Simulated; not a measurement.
# Zn4Ga3N3, a composed functional: a self-consistent calculation at fixed positions

Program: an electronic-structure code (development build), plane waves with its own PAW datasets. The cell is a stack of two films. It was generated, and needn't be a real material.

## Input

Lengths are in Å, energies in eV and positions fractional. Keys for the starting density, mixing and convergence are left out.

```yaml
crystal:
  lattice:
    - [3.892502, -0.067917, 0.00528]
    - [-0.047844, 2.861388, 0.015383]
    - [0.017033, 0.070441, 12.339476]
  atoms:
    - { symbol: Zn, position: [0.238136, 0.147637, 0.154767] }
    - { symbol: Zn, position: [0.226212, 0.64094, 0.380892] }
    - { symbol: Zn, position: [0.740841, 0.633186, 0.07276] }
    - { symbol: Zn, position: [0.731051, 0.148527, 0.305227] }
    - { symbol: Ga, position: [0.109359, 0.126437, 0.503163] }
    - { symbol: Ga, position: [0.11576, 0.13823, 0.668577] }
    - { symbol: Ga, position: [0.115082, 0.132659, 0.835386] }
    - { symbol: "N", position: [0.611773, 0.632799, 0.58765] }
    - { symbol: "N", position: [0.61372, 0.63415, 0.754832] }
    - { symbol: "N", position: [0.612342, 0.639185, 0.91718] }
kpoints:
  mp_grid: { grid: [5, 6, 2], shift: [0.5, 0.5, 0.5] }
magnetization:
  spin_polarized: false
scf:
  occupations: { method: fermi_dirac }
  lower_state_search: "off"
hamiltonian:
  pseudopotentials: { kind: paw }
  xc: { exchange: { pbe: 0.49, rpbe: 0.51 }, correlation: pbe }
basis:
  ecutwfc: 420
```

## Result

- Free energy: -25785.7043 eV per cell, -2578.5704 eV per atom (its zero depends on the PAW datasets)
- Energy extrapolated to zero smearing: -25785.6298 eV per cell
- Valence electrons: 102
- k-points at the start of the run: 30
- Spin: not polarised

Electrons near each atom are the smooth valence density's integral over a sphere (radii in Å: Zn 1.40, Ga 1.40, N 1.02). The spheres may overlap, only waves up to 11 Å⁻¹ are summed, and the values aren't ionic charges.

| Atom | Electrons |
|---|---|
| Zn 1 | 11.27 |
| Zn 2 | 11.90 |
| Zn 3 | 11.38 |
| Zn 4 | 11.32 |
| Ga 5 | 12.73 |
| Ga 6 | 12.53 |
| Ga 7 | 11.98 |
| N 8 | 4.39 |
| N 9 | 4.38 |
| N 10 | 4.46 |

Long-wave Fourier components of the smooth valence density, as its integral over the cell times exp(-iG·r), in electrons:

| h k l | d, Å | Re | Im |
|---|---|---|---|
| 0 0 1 | 12.339 | -7.61 | -1.73 |
| 0 0 2 | 6.169 | -5.00 | -0.98 |
| 0 0 3 | 4.113 | -3.54 | -9.65 |
| 1 0 0 | 3.891 | 14.6 | -12.3 |
| 1 0 1 | 3.714 | -3.08 | 20.1 |
| 1 0 -1 | 3.708 | -13.9 | 6.14 |
| 1 0 2 | 3.296 | 2.30 | 1.53 |
| 1 0 -2 | 3.287 | -1.02 | 1.10 |
| 0 0 4 | 3.085 | -15.6 | -9.99 |
| 0 1 0 | 2.860 | 10.7 | -13.1 |
| 1 0 3 | 2.831 | -13.5 | 13.7 |
| 1 0 -3 | 2.822 | -1.59 | 20.2 |
| 0 1 1 | 2.793 | -3.60 | 9.07 |
| 0 1 -1 | 2.779 | -8.20 | 2.38 |

This state isn't known to be the ground state.
